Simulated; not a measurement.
# C2AlH4F, PBE: a self-consistent calculation at fixed positions

Program: an electronic-structure code (development build), plane waves with its own PAW datasets. The system is an isolated atom, molecule or cluster in a periodic box.

## Input

Lengths are in Å, energies in eV and positions fractional. Keys for the starting density, mixing and convergence are left out.

```yaml
crystal:
  lattice:
    - [15.688546, 0.0, 0.0]
    - [0.0, 12.822803, 0.0]
    - [0.0, 0.0, 14.04117]
  atoms:
    - { symbol: C, position: [0.611207949, 0.488579481, 0.563873208] }
    - { symbol: Al, position: [0.503146378, 0.519038527, 0.497133266] }
    - { symbol: C, position: [0.411542234, 0.546695558, 0.437601748] }
    - { symbol: H, position: [0.622467048, 0.536960151, 0.626070291] }
    - { symbol: H, position: [0.607565865, 0.409458875, 0.598586816] }
    - { symbol: H, position: [0.665334797, 0.498595345, 0.519075505] }
    - { symbol: F, position: [0.334665203, 0.511758707, 0.470824593] }
    - { symbol: H, position: [0.407348592, 0.590541125, 0.373929709] }
kpoints:
  mp_grid: { grid: [1, 1, 1], shift: [0.0, 0.0, 0.0] }
magnetization:
  spin_polarized: false
scf:
  occupations: { method: fermi_dirac, width: 0.0363 }
  lower_state_search: "off"
hamiltonian:
  pseudopotentials: { kind: paw }
  xc: pbe
basis:
  ecutwfc: 420
```

## Result

- Free energy: -1907.2113 eV per cell, -238.4014 eV per atom (its zero depends on the PAW datasets)
- Energy extrapolated to zero smearing: -1907.2113 eV per cell
- Valence electrons: 22
- k-points at the start of the run: 1
- Spin: not polarised

Electrons near each atom are the smooth valence density's integral over a sphere (radii in Å: C 1.06, Al 1.40, H 0.66, F 0.96). The spheres may overlap, only waves up to 11 Å⁻¹ are summed, and the values aren't ionic charges.

| Atom | Electrons |
|---|---|
| C 1 | 4.43 |
| Al 2 | 2.67 |
| C 3 | 4.57 |
| H 4 | 0.87 |
| H 5 | 0.82 |
| H 6 | 0.89 |
| F 7 | 6.81 |
| H 8 | 0.91 |

Long-wave Fourier components of the smooth valence density, as its integral over the cell times exp(-iG·r), in electrons:

| h k l | d, Å | Re | Im |
|---|---|---|---|
| 1 0 0 | 15.688 | -15.4 | -4.09 |
| 0 0 1 | 14.041 | -19.9 | -0.68 |
| 0 1 0 | 12.823 | -20.7 | 1.91 |
| 1 0 1 | 10.463 | 9.67 | 4.58 |
| 1 0 -1 | 10.463 | 18.0 | 3.69 |
| 1 1 0 | 9.928 | 16.1 | 2.46 |
| 1 -1 0 | 9.928 | 12.7 | 5.42 |
| 0 1 1 | 9.469 | 19.9 | -1.08 |
| 0 1 -1 | 9.469 | 17.8 | -2.28 |
| 1 1 1 | 8.107 | -11.4 | -3.40 |
| 1 1 -1 | 8.107 | -17.6 | -1.99 |
| 1 -1 1 | 8.107 | -6.73 | -5.33 |
| 1 -1 -1 | 8.107 | -16.2 | -5.26 |
| 2 0 0 | 7.844 | 1.34 | 3.87 |

This state isn't known to be the ground state.
